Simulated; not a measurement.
# S4Cl4Ni2, a composed functional: a self-consistent calculation at fixed positions

Program: an electronic-structure code (development build), plane waves with its own PAW datasets. The cell is a known structure type with other elements put in, at an estimated volume. It was generated, and needn't be a real material.

## Input

Lengths are in Å, energies in eV and positions fractional. Keys for the starting density, mixing and convergence are left out.

```yaml
crystal:
  lattice:
    - [-0.75474634, 0.0, 6.23690163]
    - [-0.37737267, -5.54010356, 3.11845031]
    - [5.90553204, 0.0, 3.11845031]
  atoms:
    - { symbol: S, position: [0.856, 0.0, 0.326] }
    - { symbol: S, position: [0.144, 0.0, 0.674] }
    - { symbol: Cl, position: [0.431, 0.584, 0.234] }
    - { symbol: Cl, position: [0.985, 0.584, 0.766] }
    - { symbol: Cl, position: [0.569, 0.416, 0.766] }
    - { symbol: Cl, position: [0.015, 0.416, 0.234] }
    - { symbol: Ni, position: [0.13, 0.74, 0.0] }
    - { symbol: Ni, position: [0.87, 0.26, 0.0] }
    - { symbol: S, position: [0.657, 0.0, 0.146] }
    - { symbol: S, position: [0.343, 0.0, 0.854] }
kpoints:
  mp_grid: { grid: [4, 3, 3], shift: [0.0, 0.0, 0.5] }
magnetization:
  spin_polarized: false
scf:
  occupations: { method: methfessel_paxton, width: 0.2207 }
  lower_state_search: "off"
hamiltonian:
  pseudopotentials: { kind: paw }
  xc:
    exchange: { pbe: { weight: 1.0, kappa: 1.181, mu: 0.2113 } }
    correlation: { pbe: { weight: 1.0, beta: 0.0747 } }
basis:
  ecutwfc: 420
```

## Result

- Free energy: -19597.6136 eV per cell, -1959.7614 eV per atom (its zero depends on the PAW datasets)
- Energy extrapolated to zero smearing: -19597.6138 eV per cell
- Valence electrons: 88
- k-points at the start of the run: 19
- Spin: not polarised

Electrons near each atom are the smooth valence density's integral over a sphere (radii in Å: S 1.32, Cl 1.28, Ni 1.38). The spheres may overlap, only waves up to 11 Å⁻¹ are summed, and the values aren't ionic charges.

| Atom | Electrons |
|---|---|
| S 1 | 5.25 |
| S 2 | 5.25 |
| Cl 3 | 6.11 |
| Cl 4 | 6.11 |
| Cl 5 | 6.11 |
| Cl 6 | 6.11 |
| Ni 7 | 17.29 |
| Ni 8 | 17.29 |
| S 9 | 5.26 |
| S 10 | 5.26 |

Long-wave Fourier components of the smooth valence density, as its integral over the cell times exp(-iG·r), in electrons:

| h k l | d, Å | Re | Im |
|---|---|---|---|
| 0 0 1 | 6.237 | 37.0 | 0.00 |
| 0 1 0 | 5.540 | -3.78 | 0.00 |
| 1 0 0 | 5.185 | 23.6 | 0.00 |
| 1 1 0 | 5.185 | 23.6 | 0.00 |
| 1 0 1 | 4.802 | 22.5 | 0.00 |
| 1 1 1 | 4.802 | 22.5 | 0.00 |
| 0 1 1 | 4.142 | -2.33 | 0.00 |
| 0 1 -1 | 4.142 | -2.33 | 0.00 |
| 1 0 -1 | 3.483 | 11.9 | 0.00 |
| 1 1 -1 | 3.483 | 11.9 | 0.00 |
| 1 0 2 | 3.147 | 17.3 | 0.00 |
| 1 1 2 | 3.147 | 17.3 | 0.00 |
| 1 -1 0 | 3.126 | -22.4 | 0.00 |
| 1 2 0 | 3.126 | -22.4 | 0.00 |

This state isn't known to be the ground state.
